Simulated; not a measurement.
# CeCu2Si2, PBE: a self-consistent calculation at fixed positions

Program: an electronic-structure code (development build), plane waves with its own PAW datasets. The cell is strained, with displaced atoms. It was generated, and needn't be a real material.

## Input

Lengths are in Å, energies in eV and positions fractional. Keys for the starting density, mixing and convergence are left out.

```yaml
crystal:
  lattice:
    - [-0.000755, 4.064858, -0.021667]
    - [4.046916, -0.000755, -0.029598]
    - [2.058921, 2.058288, -5.006761]
  atoms:
    - { symbol: Ce, position: [0.9962, 0.98663, 0.011557] }
    - { symbol: Cu, position: [0.718609, 0.247259, 0.509136] }
    - { symbol: Cu, position: [0.253062, 0.746111, 0.497313] }
    - { symbol: Si, position: [0.388689, 0.379858, 0.239141] }
    - { symbol: Si, position: [0.632129, 0.630451, 0.765738] }
kpoints:
  mp_grid: { grid: [5, 5, 4], shift: [0.5, 0.0, 0.0] }
magnetization:
  spin_polarized: false
scf:
  occupations: { method: fermi_dirac }
  lower_state_search: "off"
hamiltonian:
  pseudopotentials: { kind: paw }
  xc: pbe
basis:
  ecutwfc: 420
```

## Result

- Free energy: -21100.4297 eV per cell, -4220.0859 eV per atom (its zero depends on the PAW datasets)
- Energy extrapolated to zero smearing: -21100.3390 eV per cell
- Valence electrons: 58
- k-points at the start of the run: 51
- Spin: not polarised

Electrons near each atom are the smooth valence density's integral over a sphere (radii in Å: Ce 1.40, Cu 1.40, Si 1.40). The spheres may overlap, only waves up to 11 Å⁻¹ are summed, and the values aren't ionic charges.

| Atom | Electrons |
|---|---|
| Ce 1 | 9.37 |
| Cu 2 | 18.79 |
| Cu 3 | 18.78 |
| Si 4 | 3.64 |
| Si 5 | 3.62 |

Long-wave Fourier components of the smooth valence density, as its integral over the cell times exp(-iG·r), in electrons:

| h k l | d, Å | Re | Im |
|---|---|---|---|
| 0 0 1 | 4.981 | -25.5 | 0.08 |
| 1 0 1 | 3.777 | 5.85 | 0.07 |
| 0 1 1 | 3.768 | 4.83 | 0.22 |
| 1 0 0 | 3.749 | 0.25 | 0.02 |
| 0 1 0 | 3.730 | 3.58 | 0.62 |
| 1 -1 0 | 2.868 | -22.3 | -2.26 |
| 1 1 1 | 2.867 | -22.4 | -2.64 |
| 0 1 2 | 2.585 | 1.99 | -0.21 |
| 1 0 2 | 2.585 | 3.18 | -0.53 |
| 1 0 -1 | 2.558 | 7.89 | 0.70 |
| 0 1 -1 | 2.549 | 3.08 | 0.46 |
| 1 1 2 | 2.504 | 29.7 | 1.71 |
| 0 0 2 | 2.490 | 28.2 | -1.48 |
| 1 -1 -1 | 2.489 | 29.2 | 2.35 |

This state isn't known to be the ground state.
